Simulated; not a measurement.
# NaBrP2O2Ca2, revPBE: a self-consistent calculation at fixed positions

Program: an electronic-structure code (development build), plane waves with its own PAW datasets. The cell is a stack of two films. It was generated, and needn't be a real material.

## Input

Lengths are in Å, energies in eV and positions fractional. Keys for the starting density, mixing and convergence are left out.

```yaml
crystal:
  lattice:
    - [4.125624, -0.037946, -0.021863]
    - [-2.029949, -3.598985, 0.033262]
    - [-0.061345, -0.07235, 11.318169]
  atoms:
    - { symbol: Na, position: [0.252393, 0.7827, 0.231155] }
    - { symbol: Br, position: [0.918479, 0.080184, 0.077184] }
    - { symbol: P, position: [0.3503, 0.577325, 0.737227] }
    - { symbol: P, position: [0.025613, 0.854337, 0.43098] }
    - { symbol: O, position: [0.400435, 0.56334, 0.429491] }
    - { symbol: O, position: [0.033224, 0.929596, 0.758886] }
    - { symbol: Ca, position: [0.784634, 0.241625, 0.874742] }
    - { symbol: Ca, position: [0.706498, 0.23356, 0.579162] }
kpoints:
  mp_grid: { grid: [5, 5, 2], shift: [0.5, 0.0, 0.5] }
magnetization:
  spin_polarized: false
scf:
  occupations: { method: fermi_dirac }
  lower_state_search: "off"
hamiltonian:
  pseudopotentials: { kind: paw }
  xc: revpbe
basis:
  ecutwfc: 420
```

## Result

- Free energy: -10570.0876 eV per cell, -1321.2609 eV per atom (its zero depends on the PAW datasets)
- Energy extrapolated to zero smearing: -10570.0134 eV per cell
- Valence electrons: 58
- k-points at the start of the run: 25
- Spin: not polarised

Electrons near each atom are the smooth valence density's integral over a sphere (radii in Å: Na 1.40, Br 1.40, P 1.39, O 0.95, Ca 1.40). The spheres may overlap, only waves up to 11 Å⁻¹ are summed, and the values aren't ionic charges.

| Atom | Electrons |
|---|---|
| Na 1 | 8.32 |
| Br 2 | 6.21 |
| P 3 | 4.33 |
| P 4 | 4.16 |
| O 5 | 5.39 |
| O 6 | 5.43 |
| Ca 7 | 8.64 |
| Ca 8 | 8.45 |

Long-wave Fourier components of the smooth valence density, as its integral over the cell times exp(-iG·r), in electrons:

| h k l | d, Å | Re | Im |
|---|---|---|---|
| 0 0 1 | 11.317 | -4.42 | 5.57 |
| 0 0 2 | 5.659 | -3.64 | 2.09 |
| 0 0 3 | 3.772 | -9.34 | -0.66 |
| 0 1 0 | 3.617 | 5.00 | -0.50 |
| 1 0 0 | 3.612 | 4.87 | 0.84 |
| 1 -1 0 | 3.555 | -9.36 | 4.14 |
| 0 1 1 | 3.458 | 17.7 | -1.90 |
| 1 0 -1 | 3.444 | 18.8 | -0.03 |
| 1 0 1 | 3.438 | -4.79 | 5.67 |
| 0 1 -1 | 3.433 | -5.94 | -4.28 |
| 1 -1 -1 | 3.407 | -1.98 | 1.15 |
| 1 -1 1 | 3.377 | -0.15 | 3.84 |
| 0 1 2 | 3.066 | -5.06 | -15.4 |
| 1 0 -2 | 3.049 | -4.59 | 11.3 |

This state isn't known to be the ground state.
